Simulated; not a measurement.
# Ho2Si4Co2, PBE: a self-consistent calculation at fixed positions

Program: an electronic-structure code (development build), plane waves with its own PAW datasets. The cell is strained, with displaced atoms. It was generated, and needn't be a real material.

## Input

Lengths are in Å, energies in eV and positions fractional. Keys for the starting density, mixing and convergence are left out.

```yaml
crystal:
  lattice:
    - [3.711149, -0.055129, 0.047085]
    - [1.968103, -8.351264, -0.041947]
    - [-0.04663, -0.031774, -4.035258]
  atoms:
    - { symbol: Ho, position: [0.089604, 0.794019, 0.732144], spin: 4.0 }
    - { symbol: Ho, position: [0.923776, 0.217083, 0.248903], spin: 4.0 }
    - { symbol: Si, position: [0.225468, 0.499443, 0.206254], spin: 0.0 }
    - { symbol: Si, position: [0.724897, 0.502189, 0.745842], spin: 0.0 }
    - { symbol: Si, position: [0.477499, 0.094741, 0.748802], spin: 0.0 }
    - { symbol: Si, position: [0.528516, 0.89665, 0.24382], spin: 0.0 }
    - { symbol: Co, position: [0.683356, 0.644797, 0.263581], spin: 3.0 }
    - { symbol: Co, position: [0.306942, 0.373293, 0.750649], spin: 3.0 }
kpoints:
  mp_grid: { grid: [5, 2, 5], shift: [0.0, 0.5, 0.0] }
magnetization:
  spin_polarized: true
scf:
  occupations: { method: fermi_dirac }
hamiltonian:
  pseudopotentials: { kind: paw }
  xc: pbe
basis:
  ecutwfc: 420
```

## Result

- Free energy: -35438.7227 eV per cell, -4429.8403 eV per atom (its zero depends on the PAW datasets)
- Energy extrapolated to zero smearing: -35438.5800 eV per cell
- Valence electrons: 92
- k-points at the start of the run: 25
- Spin: collinear
- Total spin moment of the cell: about 7.4 μB

Electrons near each atom are the smooth valence density's integral over a sphere (radii in Å: Ho 1.40, Si 1.40, Co 1.39). The spheres may overlap, only waves up to 11 Å⁻¹ are summed, and the values aren't ionic charges. The spin moments are the program's own, from other spheres that don't overlap.

| Atom | Electrons | Spin moment, μB |
|---|---|---|
| Ho 1 | 19.00 | 3.69 |
| Ho 2 | 18.97 | 3.68 |
| Si 3 | 4.12 | 0.00 |
| Si 4 | 4.09 | 0.00 |
| Si 5 | 3.45 | -0.01 |
| Si 6 | 3.69 | -0.01 |
| Co 7 | 17.52 | 0.02 |
| Co 8 | 17.56 | 0.01 |

Long-wave Fourier components of the smooth valence density, as its integral over the cell times exp(-iG·r), in electrons:

| h k l | d, Å | Re | Im |
|---|---|---|---|
| 0 1 0 | 8.320 | -13.3 | 1.08 |
| 0 2 0 | 4.160 | -27.1 | 2.50 |
| 0 0 1 | 4.034 | -2.29 | 0.04 |
| 0 1 1 | 3.653 | -6.82 | -2.92 |
| 1 1 0 | 3.643 | 5.50 | -1.32 |
| 0 1 -1 | 3.607 | 6.45 | -2.45 |
| 1 0 0 | 3.599 | 12.5 | -1.36 |
| 1 2 0 | 3.125 | 9.15 | -0.50 |
| 1 -1 0 | 3.043 | 15.1 | 2.25 |
| 0 2 1 | 2.920 | -33.1 | 4.26 |
| 0 2 -1 | 2.873 | 36.2 | -3.52 |
| 0 3 0 | 2.773 | 0.97 | -1.74 |
| 1 1 -1 | 2.732 | 38.0 | -1.96 |
| 1 0 -1 | 2.723 | -33.9 | -0.26 |

This state isn't known to be the ground state. An open f shell has many self-consistent states, and a run often ends in a higher one.
